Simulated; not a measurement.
# S2KPd2, HSE06: a self-consistent calculation at fixed positions

Program: an electronic-structure code (development build), plane waves with its own PAW datasets. The cell is a known structure type with other elements put in, at an estimated volume. It was generated, and needn't be a real material.

## Input

Lengths are in Å, energies in eV and positions fractional. Keys for the starting density, mixing and convergence are left out.

```yaml
crystal:
  lattice:
    - [0.0, 3.87105, 0.0]
    - [3.87105, 0.0, 0.0]
    - [1.935525, 1.935525, -6.549947]
  atoms:
    - { symbol: S, position: [0.36, 0.36, 0.28] }
    - { symbol: S, position: [0.64, 0.64, 0.72] }
    - { symbol: K, position: [0.0, 0.0, 0.0] }
    - { symbol: Pd, position: [0.75, 0.25, 0.5], spin: 1.0 }
    - { symbol: Pd, position: [0.25, 0.75, 0.5], spin: 1.0 }
kpoints:
  mp_grid: { grid: [5, 5, 3], shift: [0, 0, 0] }
magnetization:
  spin_polarized: true
scf:
  occupations: { method: cold, width: 0.0147 }
hamiltonian:
  pseudopotentials: { kind: paw }
  xc: hse06
basis:
  ecutwfc: 420
```

## Result

- Free energy: -17296.2590 eV per cell, -3459.2518 eV per atom (its zero depends on the PAW datasets)
- Energy extrapolated to zero smearing: -17296.2589 eV per cell
- Valence electrons: 57
- k-points at the start of the run: 24
- Spin: collinear
- Total spin moment of the cell: about 2.6 μB

Electrons near each atom are the smooth valence density's integral over a sphere (radii in Å: S 1.32, K 1.40, Pd 1.40). The spheres may overlap, only waves up to 11 Å⁻¹ are summed, and the values aren't ionic charges. The spin moments are the program's own, from other spheres that don't overlap.

| Atom | Electrons | Spin moment, μB |
|---|---|---|
| S 1 | 5.48 | 0.40 |
| S 2 | 5.48 | 0.40 |
| K 3 | 7.84 | 0.02 |
| Pd 4 | 17.53 | 0.77 |
| Pd 5 | 17.53 | 0.77 |

Long-wave Fourier components of the smooth valence density, as its integral over the cell times exp(-iG·r), in electrons:

| h k l | d, Å | Re | Im |
|---|---|---|---|
| 0 0 1 | 6.550 | -26.8 | 0.00 |
| 0 1 0 | 3.712 | 1.43 | 0.00 |
| 0 1 1 | 3.712 | 1.43 | 0.00 |
| 1 0 0 | 3.712 | 1.43 | 0.00 |
| 1 0 1 | 3.712 | 1.43 | 0.00 |
| 0 0 2 | 3.275 | 24.6 | 0.00 |
| 0 1 2 | 2.897 | 9.06 | 0.00 |
| 0 1 -1 | 2.897 | 9.06 | 0.00 |
| 1 0 2 | 2.897 | 9.06 | 0.00 |
| 1 0 -1 | 2.897 | 9.06 | 0.00 |
| 1 1 1 | 2.737 | -12.5 | 0.00 |
| 1 -1 0 | 2.737 | -12.5 | 0.00 |
| 1 1 0 | 2.526 | 23.5 | 0.00 |
| 1 1 2 | 2.526 | 23.5 | 0.00 |

This state isn't known to be the ground state.
